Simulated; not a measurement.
# Hg4Ir4, r2SCAN with spin-orbit coupling: a self-consistent calculation at fixed positions

Program: an electronic-structure code (development build), plane waves with its own PAW datasets. The cell is a known structure type with other elements put in, at an estimated volume. It was generated, and needn't be a real material.

## Input

Lengths are in Å, energies in eV and positions fractional. Keys for the starting density, mixing and convergence are left out.

```yaml
crystal:
  lattice:
    - [6.065342, 0.0, 0.0]
    - [0.0, 3.504104, 0.0]
    - [0.0, 0.0, 6.845608]
  atoms:
    - { symbol: Hg, position: [0.19, 0.25, 0.57] }
    - { symbol: Hg, position: [0.31, 0.75, 0.07] }
    - { symbol: Hg, position: [0.69, 0.25, 0.93] }
    - { symbol: Hg, position: [0.81, 0.75, 0.43] }
    - { symbol: Ir, position: [0.005, 0.25, 0.2] }
    - { symbol: Ir, position: [0.495, 0.75, 0.7] }
    - { symbol: Ir, position: [0.505, 0.25, 0.3] }
    - { symbol: Ir, position: [0.995, 0.75, 0.8] }
kpoints:
  mp_grid: { grid: [3, 5, 3], shift: [0.0, 0.5, 0.5] }
magnetization:
  noncollinear: true
  spin_orbit: true
scf:
  occupations: { method: fermi_dirac }
hamiltonian:
  pseudopotentials: { kind: paw_fr }
  xc: r2scan
basis:
  ecutwfc: 500
```

## Result

- Free energy: -102900.4254 eV per cell, -12862.5532 eV per atom (its zero depends on the PAW datasets)
- Energy extrapolated to zero smearing: -102900.2809 eV per cell
- Valence electrons: 148
- k-points at the start of the run: 12
- Spin: spinor wavefunctions, with every site's spin moment under 0.01 μB

Electrons near each atom are the smooth valence density's integral over a sphere (radii in Å: Hg 1.40, Ir 1.40). The spheres may overlap, only waves up to 11 Å⁻¹ are summed, and the values aren't ionic charges.

| Atom | Electrons |
|---|---|
| Hg 1 | 18.92 |
| Hg 2 | 18.92 |
| Hg 3 | 18.92 |
| Hg 4 | 18.92 |
| Ir 5 | 15.91 |
| Ir 6 | 15.91 |
| Ir 7 | 15.91 |
| Ir 8 | 15.91 |

Long-wave Fourier components of the smooth valence density, as its integral over the cell times exp(-iG·r), in electrons:

| h k l | d, Å | Re | Im |
|---|---|---|---|
| 1 0 1 | 4.540 | -4.90 | 0.00 |
| 1 0 -1 | 4.540 | -4.90 | 0.00 |
| 0 0 2 | 3.423 | -1.16 | 0.00 |
| 0 1 1 | 3.119 | -17.3 | 0.00 |
| 0 1 -1 | 3.119 | 17.3 | 0.00 |
| 2 0 0 | 3.033 | 3.39 | 0.00 |
| 1 0 2 | 2.981 | -36.2 | 0.00 |
| 1 0 -2 | 2.981 | 36.2 | 0.00 |
| 1 1 1 | 2.774 | 38.7 | 0.00 |
| 1 1 -1 | 2.774 | 38.7 | 0.00 |
| 1 -1 1 | 2.774 | -38.7 | 0.00 |
| 1 -1 -1 | 2.774 | -38.7 | 0.00 |
| 2 0 1 | 2.773 | 11.4 | 0.00 |
| 2 0 -1 | 2.773 | -11.4 | 0.00 |

This state isn't known to be the ground state.
